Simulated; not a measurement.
# ClLuO4Bi2, RPBE with spin-orbit coupling: a self-consistent calculation at fixed positions

Program: an electronic-structure code (development build), plane waves with its own PAW datasets. The cell is a known structure type with other elements put in, at an estimated volume, with no exact symmetry. It was generated, and needn't be a real material.

## Input

Lengths are in Å, energies in eV and positions fractional. Keys for the starting density, mixing and convergence are left out.

```yaml
crystal:
  lattice:
    - [3.82017218, 0.00707543, 0.00058574]
    - [0.00707543, 3.82572091, -0.00321466]
    - [0.00135651, -0.00744646, 8.84609752]
  atoms:
    - { symbol: Cl, position: [0.005514, 0.037504, 0.511679] }
    - { symbol: Lu, position: [0.018057, 0.970133, 0.002478] }
    - { symbol: O, position: [0.52088, 0.048937, 0.850186] }
    - { symbol: O, position: [0.035259, 0.49399, 0.862531] }
    - { symbol: O, position: [0.554743, 0.937623, 0.164784] }
    - { symbol: O, position: [0.009402, 0.526812, 0.171266] }
    - { symbol: Bi, position: [0.52354, 0.425105, 0.731653] }
    - { symbol: Bi, position: [0.479362, 0.616667, 0.283853] }
kpoints:
  mp_grid: { grid: [5, 5, 2], shift: [0.0, 0.5, 0.5] }
magnetization:
  noncollinear: true
  spin_orbit: true
scf:
  occupations: { method: fermi_dirac }
hamiltonian:
  pseudopotentials: { kind: paw_fr }
  xc: rpbe
basis:
  ecutwfc: 420
```

## Result

- Free energy: -43029.1074 eV per cell, -5378.6384 eV per atom (its zero depends on the PAW datasets)
- Energy extrapolated to zero smearing: -43029.1074 eV per cell
- Valence electrons: 86
- k-points at the start of the run: 25
- Spin: spinor wavefunctions, with every site's spin moment under 0.01 μB

Electrons near each atom are the smooth valence density's integral over a sphere (radii in Å: Cl 1.28, Lu 1.40, O 0.95, Bi 1.40). The spheres may overlap, only waves up to 11 Å⁻¹ are summed, and the values aren't ionic charges.

| Atom | Electrons |
|---|---|
| Cl 1 | 6.22 |
| Lu 2 | 22.97 |
| O 3 | 5.93 |
| O 4 | 5.75 |
| O 5 | 6.11 |
| O 6 | 5.76 |
| Bi 7 | 13.30 |
| Bi 8 | 13.87 |

Long-wave Fourier components of the smooth valence density, as its integral over the cell times exp(-iG·r), in electrons:

| h k l | d, Å | Re | Im |
|---|---|---|---|
| 0 0 1 | 8.846 | 25.6 | -0.70 |
| 0 0 2 | 4.423 | -2.49 | 1.79 |
| 0 1 0 | 3.826 | 6.97 | 5.70 |
| 1 0 0 | 3.820 | 4.93 | -1.21 |
| 0 1 -1 | 3.514 | 2.60 | 4.97 |
| 0 1 1 | 3.509 | 30.0 | 3.06 |
| 1 0 1 | 3.507 | 16.6 | -2.23 |
| 1 0 -1 | 3.507 | 18.6 | -0.78 |
| 0 0 3 | 2.949 | 3.89 | 2.84 |
| 0 1 -2 | 2.896 | 30.6 | 2.44 |
| 1 0 2 | 2.892 | 36.5 | -5.23 |
| 0 1 2 | 2.891 | 32.1 | -1.85 |
| 1 0 -2 | 2.891 | 32.3 | -0.48 |
| 1 1 0 | 2.708 | 15.1 | 1.99 |

This state isn't known to be the ground state.
